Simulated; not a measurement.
# BaY, PBE: a self-consistent calculation at fixed positions

Program: an electronic-structure code (development build), plane waves with its own PAW datasets. The system is an isolated atom, molecule or cluster in a periodic box.

## Input

Lengths are in Å, energies in eV and positions fractional. Keys for the starting density, mixing and convergence are left out.

```yaml
crystal:
  lattice:
    - [11.070485, 0.0, 0.0]
    - [0.0, 9.608836, 0.0]
    - [0.0, 0.0, 9.130599]
  atoms:
    - { symbol: Ba, position: [0.5703, 0.383724, 0.311989] }
    - { symbol: "Y", position: [0.863282, 0.664015, 0.914642] }
kpoints:
  mp_grid: { grid: [1, 1, 1], shift: [0.0, 0.0, 0.0] }
magnetization:
  spin_polarized: false
scf:
  occupations: { method: fermi_dirac }
  lower_state_search: "off"
hamiltonian:
  pseudopotentials: { kind: paw }
  xc: pbe
basis:
  ecutwfc: 420
```

## Result

- Free energy: -9792.3267 eV per cell, -4896.1634 eV per atom (its zero depends on the PAW datasets)
- Energy extrapolated to zero smearing: -9792.1517 eV per cell
- Valence electrons: 21
- k-points at the start of the run: 1
- Spin: not polarised

Electrons near each atom are the smooth valence density's integral over a sphere (radii in Å: Ba 1.40, Y 1.40). The spheres may overlap, only waves up to 11 Å⁻¹ are summed, and the values aren't ionic charges.

| Atom | Electrons |
|---|---|
| Ba 1 | 7.20 |
| Y 2 | 8.66 |

Long-wave Fourier components of the smooth valence density, as its integral over the cell times exp(-iG·r), in electrons:

| h k l | d, Å | Re | Im |
|---|---|---|---|
| 1 0 0 | 11.070 | -1.43 | 11.5 |
| 0 1 0 | 9.609 | -11.5 | 2.77 |
| 0 0 1 | 9.131 | 5.26 | -2.80 |
| 1 1 0 | 7.257 | -1.64 | 3.73 |
| 1 -1 0 | 7.257 | 5.89 | -15.9 |
| 1 0 1 | 7.044 | 7.24 | 14.1 |
| 1 0 -1 | 7.044 | 8.19 | -4.67 |
| 0 1 1 | 6.619 | -10.3 | 11.2 |
| 0 1 -1 | 6.619 | 6.52 | 5.66 |
| 1 1 1 | 5.681 | -8.48 | -9.72 |
| 1 1 -1 | 5.681 | -10.5 | 10.6 |
| 1 -1 1 | 5.681 | -0.49 | -5.59 |
| 1 -1 -1 | 5.681 | 3.01 | -3.37 |
| 2 0 0 | 5.535 | 3.02 | 2.97 |

This state isn't known to be the ground state.
